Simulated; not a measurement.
# Se4HgIn2, r2SCAN: a self-consistent calculation at fixed positions

Program: an electronic-structure code (development build), plane waves with its own PAW datasets. The cell is a known structure type with other elements put in, at an estimated volume, with no exact symmetry. It was generated, and needn't be a real material.

## Input

Lengths are in Å, energies in eV and positions fractional. Keys for the starting density, mixing and convergence are left out.

```yaml
crystal:
  lattice:
    - [0.26916635, 5.64873641, 0.15565517]
    - [5.53332944, 0.26916635, 0.00580394]
    - [2.89530714, 2.79962368, -5.65585821]
  atoms:
    - { symbol: Se, position: [0.368968, 0.384036, 0.707875] }
    - { symbol: Se, position: [0.557933, 0.048886, 0.295461] }
    - { symbol: Se, position: [0.846183, 0.852791, 0.722034] }
    - { symbol: Se, position: [0.167515, 0.601016, 0.223413] }
    - { symbol: Hg, position: [0.034369, 0.996275, 0.051989] }
    - { symbol: In, position: [0.719606, 0.250171, 0.492651] }
    - { symbol: In, position: [0.515204, 0.520667, 0.974642] }
kpoints:
  mp_grid: { grid: [4, 4, 3], shift: [0.0, 0.5, 0.5] }
magnetization:
  spin_polarized: false
scf:
  occupations: { method: fermi_dirac }
  lower_state_search: "off"
hamiltonian:
  pseudopotentials: { kind: paw }
  xc: r2scan
basis:
  ecutwfc: 500
```

## Result

- Free energy: -46963.9352 eV per cell, -6709.1336 eV per atom (its zero depends on the PAW datasets)
- Energy extrapolated to zero smearing: -46963.9351 eV per cell
- Valence electrons: 110
- k-points at the start of the run: 24
- Spin: not polarised

Electrons near each atom are the smooth valence density's integral over a sphere (radii in Å: Se 1.40, Hg 1.40, In 1.40). The spheres may overlap, only waves up to 11 Å⁻¹ are summed, and the values aren't ionic charges.

| Atom | Electrons |
|---|---|
| Se 1 | 15.31 |
| Se 2 | 15.08 |
| Se 3 | 15.38 |
| Se 4 | 15.62 |
| Hg 5 | 18.84 |
| In 6 | 11.81 |
| In 7 | 11.89 |

Long-wave Fourier components of the smooth valence density, as the integral over the cell of the density times exp(-iG·r), in electrons:

| h k l | d, Å | Re | Im |
|---|---|---|---|
| 0 0 1 | 5.730 | 8.35 | -4.15 |
| 1 0 0 | 5.162 | -3.62 | 1.73 |
| 0 1 1 | 4.973 | 2.82 | 4.55 |
| 0 1 0 | 4.965 | 6.46 | -2.62 |
| 1 0 1 | 4.941 | 3.62 | -17.5 |
| 1 1 1 | 4.141 | 13.0 | -11.7 |
| 1 -1 0 | 3.760 | 15.3 | 2.57 |
| 1 1 0 | 3.420 | 18.4 | 39.5 |
| 1 1 2 | 3.295 | 43.8 | -48.4 |
| 1 0 -1 | 3.244 | 18.5 | -10.2 |
| 1 -1 -1 | 3.200 | 21.6 | -41.8 |
| 0 1 2 | 3.143 | 7.24 | -11.5 |
| 0 1 -1 | 3.137 | -0.04 | 19.6 |
| 1 -1 1 | 3.090 | 26.1 | 39.0 |

This state isn't known to be the ground state.
